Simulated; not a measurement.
# Na4Mg2Pb2, a composed functional: a self-consistent calculation at fixed positions

Program: an electronic-structure code (development build), plane waves with its own PAW datasets. The cell is strained, with displaced atoms. It was generated, and needn't be a real material.

## Input

Lengths are in Å, energies in eV and positions fractional. Keys for the starting density, mixing and convergence are left out.

```yaml
crystal:
  lattice:
    - [5.160432, -0.050515, -0.11463]
    - [-2.623963, 4.507858, -0.008491]
    - [-0.228161, -0.151244, 9.988959]
  atoms:
    - { symbol: Na, position: [0.315549, 0.680633, 0.586843] }
    - { symbol: Na, position: [0.69004, 0.335045, 0.051935] }
    - { symbol: Na, position: [0.327242, 0.650331, 0.912779] }
    - { symbol: Na, position: [0.597174, 0.286587, 0.389322] }
    - { symbol: Mg, position: [0.045437, 0.035621, 0.226463] }
    - { symbol: Mg, position: [0.043923, 0.966277, 0.757754] }
    - { symbol: Pb, position: [0.308291, 0.660774, 0.212256] }
    - { symbol: Pb, position: [0.668536, 0.332579, 0.744341] }
kpoints:
  mp_grid: { grid: [4, 4, 2], shift: [0.5, 0.5, 0.0] }
magnetization:
  spin_polarized: false
scf:
  occupations: { method: fermi_dirac }
  lower_state_search: "off"
hamiltonian:
  pseudopotentials: { kind: paw }
  xc: { exchange: r2scan, correlation: pbe }
basis:
  ecutwfc: 500
```

## Result

- Free energy: -33646.6420 eV per cell, -4205.8302 eV per atom (its zero depends on the PAW datasets)
- Energy extrapolated to zero smearing: -33646.6375 eV per cell
- Valence electrons: 84
- k-points at the start of the run: 16
- Spin: not polarised

Electrons near each atom are the smooth valence density's integral over a sphere (radii in Å: Na 1.40, Mg 1.40, Pb 1.40). The spheres may overlap, only waves up to 11 Å⁻¹ are summed, and the values aren't ionic charges.

| Atom | Electrons |
|---|---|
| Na 1 | 8.22 |
| Na 2 | 8.28 |
| Na 3 | 8.29 |
| Na 4 | 8.22 |
| Mg 5 | 8.80 |
| Mg 6 | 8.81 |
| Pb 7 | 12.15 |
| Pb 8 | 12.16 |

Long-wave Fourier components of the smooth valence density, as its integral over the cell times exp(-iG·r), in electrons:

| h k l | d, Å | Re | Im |
|---|---|---|---|
| 0 0 1 | 9.978 | 6.05 | 1.13 |
| 0 0 2 | 4.989 | -22.7 | -4.54 |
| 1 -1 0 | 4.509 | -12.2 | -5.49 |
| 0 1 0 | 4.480 | -8.04 | -1.21 |
| 1 0 0 | 4.430 | -8.69 | -7.38 |
| 1 -1 -1 | 4.147 | -7.46 | 3.74 |
| 0 1 -1 | 4.135 | -3.06 | 2.28 |
| 1 0 -1 | 4.132 | 8.41 | 0.45 |
| 1 -1 1 | 4.072 | 6.25 | 1.38 |
| 0 1 1 | 4.042 | -2.80 | -0.32 |
| 1 0 1 | 3.970 | -3.05 | 0.70 |
| 1 0 -2 | 3.405 | -9.23 | 7.98 |
| 1 -1 -2 | 3.387 | -17.0 | 2.36 |
| 0 1 -2 | 3.385 | -18.0 | -0.01 |

This state isn't known to be the ground state.
